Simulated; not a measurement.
# Se4Br4Hg6, a composed functional: a self-consistent calculation at fixed positions

Program: an electronic-structure code (development build), plane waves with its own PAW datasets. The cell is a known structure type with other elements put in, then strained and with its atoms displaced. It was generated, and needn't be a real material.

## Input

Lengths are in Å, energies in eV and positions fractional. Keys for the starting density, mixing and convergence are left out.

```yaml
crystal:
  lattice:
    - [-4.621476, 4.636805, 4.62335]
    - [4.611754, -4.63583, 4.612654]
    - [4.607158, 4.621512, -4.622375]
  atoms:
    - { symbol: Se, position: [0.541722, 0.544119, 0.52942] }
    - { symbol: Se, position: [0.492496, 0.99979, 0.950968] }
    - { symbol: Se, position: [0.929129, 0.489923, 0.970936] }
    - { symbol: Se, position: [0.006508, 0.971368, 0.528096] }
    - { symbol: Br, position: [0.036846, 0.050297, 0.053711] }
    - { symbol: Br, position: [0.495489, 0.002676, 0.481752] }
    - { symbol: Br, position: [0.457172, 0.501644, 0.016624] }
    - { symbol: Br, position: [0.981466, 0.449616, 0.489511] }
    - { symbol: Hg, position: [0.224245, 0.537052, 0.295251] }
    - { symbol: Hg, position: [0.763775, 0.95263, 0.212258] }
    - { symbol: Hg, position: [0.299818, 0.254341, 0.558147] }
    - { symbol: Hg, position: [0.205958, 0.756424, 0.960536] }
    - { symbol: Hg, position: [0.547852, 0.289096, 0.257668] }
    - { symbol: Hg, position: [0.949405, 0.176546, 0.753561] }
kpoints:
  mp_grid: { grid: [3, 3, 3], shift: [0.5, 0.0, 0.5] }
magnetization:
  spin_polarized: false
scf:
  occupations: { method: fermi_dirac }
  lower_state_search: "off"
hamiltonian:
  pseudopotentials: { kind: paw }
  xc: { exchange: { pbe: 0.38, slater: 0.62 }, correlation: pbe }
basis:
  ecutwfc: 420
```

## Result

- Free energy: -113831.9347 eV per cell, -8130.8525 eV per atom (its zero depends on the PAW datasets)
- Energy extrapolated to zero smearing: -113831.9346 eV per cell
- Valence electrons: 212
- k-points at the start of the run: 14
- Spin: not polarised

Electrons near each atom are the smooth valence density's integral over a sphere (radii in Å: Se 1.40, Br 1.40, Hg 1.40). The spheres may overlap, only waves up to 11 Å⁻¹ are summed, and the values aren't ionic charges.

| Atom | Electrons |
|---|---|
| Se 1 | 14.97 |
| Se 2 | 14.93 |
| Se 3 | 14.88 |
| Se 4 | 15.17 |
| Br 5 | 6.00 |
| Br 6 | 5.99 |
| Br 7 | 5.99 |
| Br 8 | 6.00 |
| Hg 9 | 18.50 |
| Hg 10 | 18.50 |
| Hg 11 | 18.53 |
| Hg 12 | 18.55 |
| Hg 13 | 18.61 |
| Hg 14 | 18.68 |

Long-wave Fourier components of the smooth valence density, as its integral over the cell times exp(-iG·r), in electrons:

| h k l | d, Å | Re | Im |
|---|---|---|---|
| 1 -1 0 | 6.543 | 2.10 | 16.2 |
| 1 0 0 | 6.539 | 2.76 | -16.8 |
| 0 1 -1 | 6.538 | 0.83 | 14.9 |
| 1 0 -1 | 6.532 | 0.69 | -18.6 |
| 0 0 1 | 6.522 | -1.40 | -15.1 |
| 0 1 0 | 6.518 | 3.81 | -21.9 |
| 1 -1 1 | 4.629 | -56.4 | 0.28 |
| 1 1 -1 | 4.618 | -56.9 | -5.03 |
| 1 -1 -1 | 4.609 | -59.4 | -4.25 |
| 2 -1 0 | 3.781 | -10.0 | 32.3 |
| 1 -2 1 | 3.778 | -22.2 | -25.7 |
| 2 0 -1 | 3.776 | 16.0 | -22.9 |
| 2 -1 -1 | 3.774 | -18.6 | 22.0 |
| 0 1 -2 | 3.773 | 7.84 | 36.6 |

This state isn't known to be the ground state.
